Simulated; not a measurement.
# Y2Cl12LiBa4, a composed functional: a self-consistent calculation at fixed positions

Program: an electronic-structure code (development build), plane waves with its own PAW datasets. The cell is a crystal's, with a point defect. It was generated, and needn't be a real material.

## Input

Lengths are in Å, energies in eV and positions fractional. Keys for the starting density, mixing and convergence are left out.

```yaml
crystal:
  lattice:
    - [-5.281139, 10.536825, 5.287403]
    - [5.285493, 0.009647, 5.272464]
    - [5.299397, 5.27967, -0.004257]
  atoms:
    - { symbol: "Y", position: [0.978158, 0.954358, 0.023035] }
    - { symbol: "Y", position: [0.498695, 0.458195, 0.020132] }
    - { symbol: Cl, position: [0.384155, 0.588924, 0.234743] }
    - { symbol: Cl, position: [0.893681, 0.084934, 0.263004] }
    - { symbol: Cl, position: [0.1304, 0.830512, 0.285128] }
    - { symbol: Cl, position: [0.63071, 0.376371, 0.266439] }
    - { symbol: Cl, position: [0.108888, 0.827617, 0.774158] }
    - { symbol: Cl, position: [0.623996, 0.3737, 0.724944] }
    - { symbol: Cl, position: [0.374553, 0.654564, 0.730653] }
    - { symbol: Cl, position: [0.915866, 0.113228, 0.741286] }
    - { symbol: Cl, position: [0.094459, 0.400528, 0.768595] }
    - { symbol: Cl, position: [0.650357, 0.885552, 0.764795] }
    - { symbol: Cl, position: [0.378795, 0.114826, 0.271581] }
    - { symbol: Cl, position: [0.865121, 0.620791, 0.224108] }
    - { symbol: Li, position: [0.743713, 0.19269, 0.547587] }
    - { symbol: Ba, position: [0.117104, 0.40686, 0.223002] }
    - { symbol: Ba, position: [0.624053, 0.824838, 0.222314] }
    - { symbol: Ba, position: [0.382856, 0.100326, 0.77913] }
    - { symbol: Ba, position: [0.851815, 0.578523, 0.778991] }
kpoints:
  mp_grid: { grid: [2, 3, 3], shift: [0.0, 0.5, 0.5] }
magnetization:
  spin_polarized: false
scf:
  occupations: { method: fermi_dirac }
  lower_state_search: "off"
hamiltonian:
  pseudopotentials: { kind: paw }
  xc: { exchange: r2scan, correlation: pbe }
basis:
  ecutwfc: 500
```

## Result

- Free energy: -44824.2828 eV per cell, -2359.1728 eV per atom (its zero depends on the PAW datasets)
- Energy extrapolated to zero smearing: -44824.0586 eV per cell
- Valence electrons: 149
- k-points at the start of the run: 10
- Spin: not polarised

Electrons near each atom are the smooth valence density's integral over a sphere (radii in Å: Y 1.40, Cl 1.28, Li 1.40, Ba 1.40). The spheres may overlap, only waves up to 11 Å⁻¹ are summed, and the values aren't ionic charges.

| Atom | Electrons |
|---|---|
| Y 1 | 9.21 |
| Y 2 | 8.99 |
| Cl 3 | 6.31 |
| Cl 4 | 6.32 |
| Cl 5 | 6.21 |
| Cl 6 | 6.28 |
| Cl 7 | 6.26 |
| Cl 8 | 6.28 |
| Cl 9 | 6.21 |
| Cl 10 | 6.43 |
| Cl 11 | 6.23 |
| Cl 12 | 6.30 |
| Cl 13 | 6.29 |
| Cl 14 | 6.35 |
| Li 15 | 2.74 |
| Ba 16 | 7.26 |
| Ba 17 | 7.33 |
| Ba 18 | 7.28 |
| Ba 19 | 7.30 |

Long-wave Fourier components of the smooth valence density, as its integral over the cell times exp(-iG·r), in electrons:

| h k l | d, Å | Re | Im |
|---|---|---|---|
| 1 0 0 | 12.194 | 1.78 | 6.40 |
| 0 1 1 | 6.380 | 0.05 | 7.48 |
| 1 0 1 | 6.366 | -0.12 | 1.23 |
| 0 1 0 | 6.360 | -4.30 | 3.65 |
| 0 0 1 | 6.107 | 18.6 | -1.53 |
| 1 1 1 | 6.100 | 8.72 | 2.81 |
| 2 0 0 | 6.097 | 19.5 | 1.66 |
| 1 -1 0 | 6.085 | 12.2 | -4.04 |
| 1 -1 -1 | 5.291 | 15.7 | 6.62 |
| 1 1 0 | 5.278 | 14.7 | 5.50 |
| 2 0 1 | 5.272 | 15.4 | 1.42 |
| 1 0 -1 | 4.856 | 3.06 | -2.21 |
| 2 1 1 | 4.843 | 4.66 | -3.98 |
| 2 -1 0 | 4.837 | -1.46 | 10.9 |

This state isn't known to be the ground state.
